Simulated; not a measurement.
# COH4, B3LYP: a self-consistent calculation at fixed positions

Program: an electronic-structure code (development build), plane waves with its own PAW datasets. The system is an isolated atom, molecule or cluster in a periodic box.

## Input

Lengths are in Å, energies in eV and positions fractional. Keys for the starting density, mixing and convergence are left out.

```yaml
crystal:
  lattice:
    - [11.705309, 0.0, 0.0]
    - [0.0, 10.894102, 0.0]
    - [0.0, 0.0, 11.295171]
  atoms:
    - { symbol: C, position: [0.535683268, 0.50697917, 0.507679626] }
    - { symbol: O, position: [0.445695225, 0.576774514, 0.440202756] }
    - { symbol: H, position: [0.497753262, 0.494355817, 0.591802424] }
    - { symbol: H, position: [0.550114954, 0.423225486, 0.463003102] }
    - { symbol: H, position: [0.606105091, 0.557300057, 0.520821352] }
    - { symbol: H, position: [0.393894909, 0.517096769, 0.408197576] }
kpoints:
  mp_grid: { grid: [1, 1, 1], shift: [0, 0, 0] }
magnetization:
  spin_polarized: false
scf:
  occupations: { method: methfessel_paxton, width: 0.1506 }
hamiltonian:
  pseudopotentials: { kind: paw }
  xc: b3lyp
basis:
  ecutwfc: 420
```

## Result

- Free energy: -885.5182 eV per cell, -147.5864 eV per atom (its zero depends on the PAW datasets)
- Valence electrons: 14
- k-points at the start of the run: 1
- Spin: not polarised

Electrons near each atom are the smooth valence density's integral over a sphere (radii in Å: C 1.06, O 0.95, H 0.66). The spheres may overlap, only waves up to 11 Å⁻¹ are summed, and the values aren't ionic charges.

| Atom | Electrons |
|---|---|
| C 1 | 4.73 |
| O 2 | 5.90 |
| H 3 | 0.93 |
| H 4 | 0.93 |
| H 5 | 1.01 |
| H 6 | 1.08 |

Long-wave Fourier components of the smooth valence density, as its integral over the cell times exp(-iG·r), in electrons:

| h k l | d, Å | Re | Im |
|---|---|---|---|
| 1 0 0 | 11.705 | -12.8 | -0.85 |
| 0 0 1 | 11.295 | -12.8 | -2.09 |
| 0 1 0 | 10.894 | -12.6 | 3.03 |
| 1 0 1 | 8.128 | 10.7 | 2.51 |
| 1 0 -1 | 8.128 | 12.7 | -1.21 |
| 1 1 0 | 7.975 | 12.4 | -2.06 |
| 1 -1 0 | 7.975 | 10.6 | 3.37 |
| 0 1 1 | 7.841 | 12.6 | -0.98 |
| 0 1 -1 | 7.841 | 10.6 | -4.49 |
| 1 1 1 | 6.515 | -11.4 | 0.01 |
| 1 1 -1 | 6.515 | -11.4 | 3.95 |
| 1 -1 1 | 6.515 | -7.91 | -4.05 |
| 1 -1 -1 | 6.515 | -11.5 | -1.80 |
| 2 0 0 | 5.853 | 9.54 | 1.53 |

This state isn't known to be the ground state.
